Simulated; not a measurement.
# O8Li2Fe2P2, PBE: a self-consistent calculation at fixed positions

Program: an electronic-structure code (development build), plane waves with its own PAW datasets. The cell is strained, with displaced atoms. It was generated, and needn't be a real material.

## Input

Lengths are in Å, energies in eV and positions fractional. Keys for the starting density, mixing and convergence are left out.

```yaml
crystal:
  lattice:
    - [2.773892, 4.131958, -0.01849]
    - [2.764306, -4.125546, 0.016255]
    - [0.002492, 0.025916, -6.054015]
  atoms:
    - { symbol: O, position: [0.693087, 0.756657, 0.757243] }
    - { symbol: O, position: [0.302966, 0.242126, 0.253881] }
    - { symbol: O, position: [0.760648, 0.6923, 0.248933] }
    - { symbol: O, position: [0.236281, 0.300277, 0.744595] }
    - { symbol: Li, position: [0.677273, 0.321502, 0.752377] }
    - { symbol: Li, position: [0.324991, 0.676944, 0.255092] }
    - { symbol: Fe, position: [0.006399, 0.002282, 0.997428], spin: 4.0 }
    - { symbol: Fe, position: [0.006831, 0.000834, 0.498972], spin: 4.0 }
    - { symbol: P, position: [0.349428, 0.649172, 0.751588] }
    - { symbol: P, position: [0.646924, 0.350429, 0.250022] }
    - { symbol: O, position: [0.246024, 0.74897, 0.958183] }
    - { symbol: O, position: [0.748753, 0.248454, 0.454528] }
    - { symbol: O, position: [0.753406, 0.247506, 0.03889] }
    - { symbol: O, position: [0.254791, 0.755175, 0.545064] }
kpoints:
  mp_grid: { grid: [4, 4, 3], shift: [0.5, 0.5, 0.0] }
magnetization:
  spin_polarized: true
scf:
  occupations: { method: fermi_dirac }
hamiltonian:
  pseudopotentials: { kind: paw }
  xc: pbe
basis:
  ecutwfc: 420
```

## Result

- Free energy: -15428.0879 eV per cell, -1102.0063 eV per atom (its zero depends on the PAW datasets)
- Energy extrapolated to zero smearing: -15428.0101 eV per cell
- Valence electrons: 96
- k-points at the start of the run: 24
- Spin: collinear
- Total spin moment of the cell: about 8.0 μB

Electrons near each atom are the smooth valence density's integral over a sphere (radii in Å: O 0.95, Li 1.40, Fe 1.40, P 1.39). The spheres may overlap, only waves up to 11 Å⁻¹ are summed, and the values aren't ionic charges. The spin moments are the program's own, from other spheres that don't overlap.

| Atom | Electrons | Spin moment, μB |
|---|---|---|
| O 1 | 5.87 | 0.07 |
| O 2 | 5.88 | 0.08 |
| O 3 | 5.89 | 0.07 |
| O 4 | 5.87 | 0.08 |
| Li 5 | 3.59 | 0.00 |
| Li 6 | 3.56 | 0.00 |
| Fe 7 | 15.41 | 3.37 |
| Fe 8 | 15.40 | 3.36 |
| P 9 | 9.64 | 0.01 |
| P 10 | 9.62 | 0.01 |
| O 11 | 5.97 | 0.04 |
| O 12 | 5.96 | 0.04 |
| O 13 | 5.93 | 0.04 |
| O 14 | 5.97 | 0.04 |

Long-wave Fourier components of the smooth valence density, as its integral over the cell times exp(-iG·r), in electrons:

| h k l | d, Å | Re | Im |
|---|---|---|---|
| 0 0 1 | 6.054 | 0.05 | 0.22 |
| 1 0 0 | 4.604 | 18.6 | -1.14 |
| 0 1 0 | 4.595 | 18.6 | -0.36 |
| 1 -1 0 | 4.129 | 20.0 | -0.76 |
| 1 0 1 | 3.674 | 6.13 | 0.80 |
| 0 1 -1 | 3.667 | 5.63 | 0.01 |
| 1 0 -1 | 3.655 | -5.38 | 0.53 |
| 0 1 1 | 3.653 | -5.83 | 0.66 |
| 1 -1 1 | 3.425 | -8.15 | 0.21 |
| 1 -1 -1 | 3.397 | 7.91 | 0.25 |
| 0 0 2 | 3.027 | 13.5 | 1.16 |
| 1 1 0 | 2.769 | 28.4 | -1.60 |
| 1 0 2 | 2.536 | 24.5 | -0.55 |
| 0 1 -2 | 2.532 | 25.5 | -0.60 |

This state isn't known to be the ground state.
